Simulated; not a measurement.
# Rh2Ge2, r2SCAN: a self-consistent calculation at fixed positions

Program: an electronic-structure code (development build), plane waves with its own PAW datasets. The cell is a crystal's, with a point defect. It was generated, and needn't be a real material.

## Input

Lengths are in Å, energies in eV and positions fractional. Keys for the starting density, mixing and convergence are left out.

```yaml
crystal:
  lattice:
    - [0.044348, 3.903286, -0.032932]
    - [3.92432, 0.044348, -0.021517]
    - [2.011155, 2.014867, -5.027197]
  atoms:
    - { symbol: Rh, position: [0.731986, 0.236362, 0.495862] }
    - { symbol: Rh, position: [0.233839, 0.733694, 0.49227] }
    - { symbol: Ge, position: [0.385281, 0.350885, 0.257292] }
    - { symbol: Ge, position: [0.63427, 0.625372, 0.75979] }
kpoints:
  mp_grid: { grid: [5, 5, 4], shift: [0.0, 0.0, 0.0] }
magnetization:
  spin_polarized: false
scf:
  occupations: { method: methfessel_paxton, width: 0.0815 }
  lower_state_search: "off"
hamiltonian:
  pseudopotentials: { kind: paw }
  xc: r2scan
basis:
  ecutwfc: 500
```

## Result

- Free energy: -21436.7125 eV per cell, -5359.1781 eV per atom (its zero depends on the PAW datasets)
- Energy extrapolated to zero smearing: -21436.7124 eV per cell
- Valence electrons: 62
- k-points at the start of the run: 51
- Spin: not polarised

Electrons near each atom are the smooth valence density's integral over a sphere (radii in Å: Rh 1.40, Ge 1.40). The spheres may overlap, only waves up to 11 Å⁻¹ are summed, and the values aren't ionic charges.

| Atom | Electrons |
|---|---|
| Rh 1 | 16.75 |
| Rh 2 | 16.74 |
| Ge 3 | 13.78 |
| Ge 4 | 13.50 |

Long-wave Fourier components of the smooth valence density, as its integral over the cell times exp(-iG·r), in electrons:

| h k l | d, Å | Re | Im |
|---|---|---|---|
| 0 0 1 | 4.999 | -28.3 | -1.08 |
| 0 1 1 | 3.666 | -15.8 | -0.28 |
| 1 0 1 | 3.656 | -15.1 | 1.70 |
| 0 1 0 | 3.639 | -14.0 | -1.06 |
| 1 0 0 | 3.615 | -15.1 | 0.89 |
| 1 1 1 | 2.798 | -1.09 | -5.57 |
| 1 -1 0 | 2.736 | -1.61 | -2.77 |
| 1 0 2 | 2.555 | 12.4 | -1.99 |
| 0 1 2 | 2.553 | 10.7 | -0.45 |
| 0 1 -1 | 2.527 | 13.0 | 1.67 |
| 1 0 -1 | 2.514 | 12.5 | -0.09 |
| 0 0 2 | 2.500 | 0.75 | 3.19 |
| 1 1 2 | 2.462 | 18.5 | 4.69 |
| 1 1 0 | 2.422 | 15.7 | 3.48 |

This state isn't known to be the ground state.
